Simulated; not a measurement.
# CdNa4P2Zn, a composed functional: a self-consistent calculation at fixed positions

Program: an electronic-structure code (development build), plane waves with its own PAW datasets. The cell is a crystal's, with a point defect. It was generated, and needn't be a real material.

## Input

Lengths are in Å, energies in eV and positions fractional. Keys for the starting density, mixing and convergence are left out.

```yaml
crystal:
  lattice:
    - [3.045161, 5.136247, -0.113942]
    - [-2.958432, 5.086174, -0.129221]
    - [-2.963151, 1.456418, 9.474253]
  atoms:
    - { symbol: Cd, position: [0.984361, 0.979247, 0.024665] }
    - { symbol: Na, position: [0.362421, 0.260548, 0.150579] }
    - { symbol: Na, position: [0.550626, 0.8438, 0.837764] }
    - { symbol: P, position: [0.093164, 0.777821, 0.27342] }
    - { symbol: P, position: [0.94883, 0.162946, 0.745728] }
    - { symbol: Na, position: [0.186135, 0.58944, 0.612829] }
    - { symbol: Na, position: [0.801169, 0.401989, 0.378261] }
    - { symbol: Zn, position: [0.579361, 0.943795, 0.498826] }
kpoints:
  mp_grid: { grid: [2, 2, 1], shift: [0, 0, 0] }
magnetization:
  spin_polarized: false
scf:
  occupations: { method: cold, width: 0.0646 }
hamiltonian:
  pseudopotentials: { kind: paw }
  xc:
    exchange: pbe
    correlation: pbe
    exx: { coeff: 0.376, omega: 0.19 }
basis:
  ecutwfc: 420
```

## Result

The hybrid ran on the mesh above. Its free energy and density were then corrected to a 4×4×2 mesh, by adding the change that a PBE run showed between the two meshes.

- Free energy: -19037.6272 eV per cell, -2379.7034 eV per atom (its zero depends on the PAW datasets)
- Valence electrons: 78
- k-points at the start of the run: 4
- Spin: not polarised

Electrons near each atom are the smooth valence density's integral over a sphere (radii in Å: Cd 1.40, Na 1.40, P 1.39, Zn 1.40). The spheres may overlap, only waves up to 11 Å⁻¹ are summed, and the values aren't ionic charges.

| Atom | Electrons |
|---|---|
| Cd 1 | 18.75 |
| Na 2 | 8.11 |
| Na 3 | 8.13 |
| P 4 | 4.24 |
| P 5 | 4.07 |
| Na 6 | 8.12 |
| Na 7 | 8.09 |
| Zn 8 | 10.84 |

Long-wave Fourier components of the smooth valence density, as its integral over the cell times exp(-iG·r), in electrons:

| h k l | d, Å | Re | Im |
|---|---|---|---|
| 0 0 1 | 9.514 | 3.31 | -2.93 |
| 1 0 0 | 5.112 | 7.75 | 2.48 |
| 1 1 0 | 5.068 | 3.63 | 6.54 |
| 0 1 1 | 5.031 | 7.97 | -0.08 |
| 1 0 -1 | 4.928 | 14.4 | -1.13 |
| 0 1 0 | 4.878 | 20.0 | 4.66 |
| 0 0 2 | 4.757 | 14.5 | -4.40 |
| 1 1 1 | 4.738 | 20.7 | -1.43 |
| 1 1 -1 | 4.249 | 12.9 | 5.55 |
| 1 0 1 | 4.172 | 13.9 | -8.74 |
| 0 1 2 | 4.114 | 14.5 | 4.69 |
| 1 0 -2 | 3.887 | 26.3 | 13.1 |
| 0 1 -1 | 3.874 | 27.7 | -5.08 |
| 1 1 2 | 3.720 | 28.4 | 2.21 |

This state isn't known to be the ground state.
